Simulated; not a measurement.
# ThTe, PBE: a self-consistent calculation at fixed positions

Program: an electronic-structure code (development build), plane waves with its own PAW datasets. The cell matches entry 1527468 of the Crystallography Open Database, at 1.013 times its volume per atom.

## Input

Lengths are in Å, energies in eV and positions fractional. Keys for the starting density, mixing and convergence are left out.

```yaml
crystal:
  lattice:
    - [3.841034, 0.0, 0.0]
    - [0.0, 3.841034, 0.0]
    - [0.0, 0.0, 3.841034]
  atoms:
    - { symbol: Th, position: [0.0, 0.0, 0.0] }
    - { symbol: Te, position: [0.5, 0.5, 0.5] }
kpoints:
  mp_grid: { grid: [5, 5, 5], shift: [0.0, 0.0, 0.0] }
magnetization:
  spin_polarized: false
scf:
  occupations: { method: tetrahedron }
  lower_state_search: "off"
hamiltonian:
  pseudopotentials: { kind: paw }
  xc: pbe
basis:
  ecutwfc: 420
```

## Result

- Free energy: -20215.7824 eV per cell, -10107.8912 eV per atom (its zero depends on the PAW datasets)
- Valence electrons: 28
- k-points at the start of the run: 10
- Spin: not polarised

Electrons near each atom are the smooth valence density's integral over a sphere (radii in Å: Th 1.40, Te 1.40). The spheres may overlap, only waves up to 11 Å⁻¹ are summed, and the values aren't ionic charges.

| Atom | Electrons |
|---|---|
| Th 1 | 8.57 |
| Te 2 | 14.23 |

Long-wave Fourier components of the smooth valence density, as its integral over the cell times exp(-iG·r), in electrons:

| h k l | d, Å | Re | Im |
|---|---|---|---|
| 0 0 1 | 3.841 | -5.53 | 0.00 |
| 0 1 0 | 3.841 | -5.53 | 0.00 |
| 1 0 0 | 3.841 | -5.53 | 0.00 |
| 0 1 1 | 2.716 | 11.5 | 0.00 |
| 0 1 -1 | 2.716 | 11.5 | 0.00 |
| 1 0 1 | 2.716 | 11.5 | 0.00 |
| 1 0 -1 | 2.716 | 11.5 | 0.00 |
| 1 1 0 | 2.716 | 11.5 | 0.00 |
| 1 -1 0 | 2.716 | 11.5 | 0.00 |
| 1 1 1 | 2.218 | -5.27 | 0.00 |
| 1 1 -1 | 2.218 | -5.27 | 0.00 |
| 1 -1 1 | 2.218 | -5.27 | 0.00 |
| 1 -1 -1 | 2.218 | -5.27 | 0.00 |
| 0 0 2 | 1.921 | 6.56 | 0.00 |

This state isn't known to be the ground state.
